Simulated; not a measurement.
# BaSnAg2Se4, PBE: a self-consistent calculation at fixed positions

Program: an electronic-structure code (development build), plane waves with its own PAW datasets. The cell is strained, with displaced atoms. It was generated, and needn't be a real material.

## Input

Lengths are in Å, energies in eV and positions fractional. Keys for the starting density, mixing and convergence are left out.

```yaml
crystal:
  lattice:
    - [-3.454146, 3.328375, 3.868166]
    - [3.499372, -3.735974, 4.273388]
    - [3.599664, 3.874041, -4.234792]
  atoms:
    - { symbol: Ba, position: [0.010153, 0.018823, 0.987671] }
    - { symbol: Sn, position: [0.49054, 0.524338, 0.998302] }
    - { symbol: Ag, position: [0.692388, 0.197558, 0.541596] }
    - { symbol: Ag, position: [0.296454, 0.798816, 0.49697] }
    - { symbol: Se, position: [0.498011, 0.524794, 0.371402] }
    - { symbol: Se, position: [0.125655, 0.120265, 0.616179] }
    - { symbol: Se, position: [0.477529, 0.874967, 0.015092] }
    - { symbol: Se, position: [0.857038, 0.469705, 0.998211] }
kpoints:
  mp_grid: { grid: [4, 4, 4], shift: [0.0, 0.0, 0.5] }
magnetization:
  spin_polarized: false
scf:
  occupations: { method: fermi_dirac }
  lower_state_search: "off"
hamiltonian:
  pseudopotentials: { kind: paw }
  xc: pbe
basis:
  ecutwfc: 420
```

## Result

- Free energy: -49035.6195 eV per cell, -6129.4524 eV per atom (its zero depends on the PAW datasets)
- Energy extrapolated to zero smearing: -49035.6188 eV per cell
- Valence electrons: 126
- k-points at the start of the run: 32
- Spin: not polarised

Electrons near each atom are the smooth valence density's integral over a sphere (radii in Å: Ba 1.40, Sn 1.40, Ag 1.40, Se 1.40). The spheres may overlap, only waves up to 11 Å⁻¹ are summed, and the values aren't ionic charges.

| Atom | Electrons |
|---|---|
| Ba 1 | 7.38 |
| Sn 2 | 12.64 |
| Ag 3 | 18.07 |
| Ag 4 | 18.12 |
| Se 5 | 15.18 |
| Se 6 | 15.19 |
| Se 7 | 15.21 |
| Se 8 | 15.29 |

Long-wave Fourier components of the smooth valence density, as its integral over the cell times exp(-iG·r), in electrons:

| h k l | d, Å | Re | Im |
|---|---|---|---|
| 0 1 -1 | 5.663 | -30.3 | -4.34 |
| 0 1 0 | 5.377 | -1.67 | 0.86 |
| 1 0 -1 | 5.303 | 1.07 | -0.79 |
| 0 0 1 | 5.149 | -6.62 | 2.62 |
| 1 0 0 | 5.121 | -24.3 | -2.56 |
| 1 -1 0 | 4.944 | -9.31 | 3.04 |
| 1 1 -1 | 4.055 | -34.8 | -8.36 |
| 1 -1 1 | 3.585 | 7.87 | -1.59 |
| 1 -1 -1 | 3.547 | 2.54 | 3.77 |
| 1 1 -2 | 3.287 | 26.5 | -30.6 |
| 0 2 -1 | 3.265 | 27.2 | 32.9 |
| 0 1 -2 | 3.113 | 15.4 | 29.8 |
| 1 1 0 | 3.093 | 31.8 | -32.0 |
| 1 0 -2 | 3.037 | -13.2 | 17.8 |

This state isn't known to be the ground state.
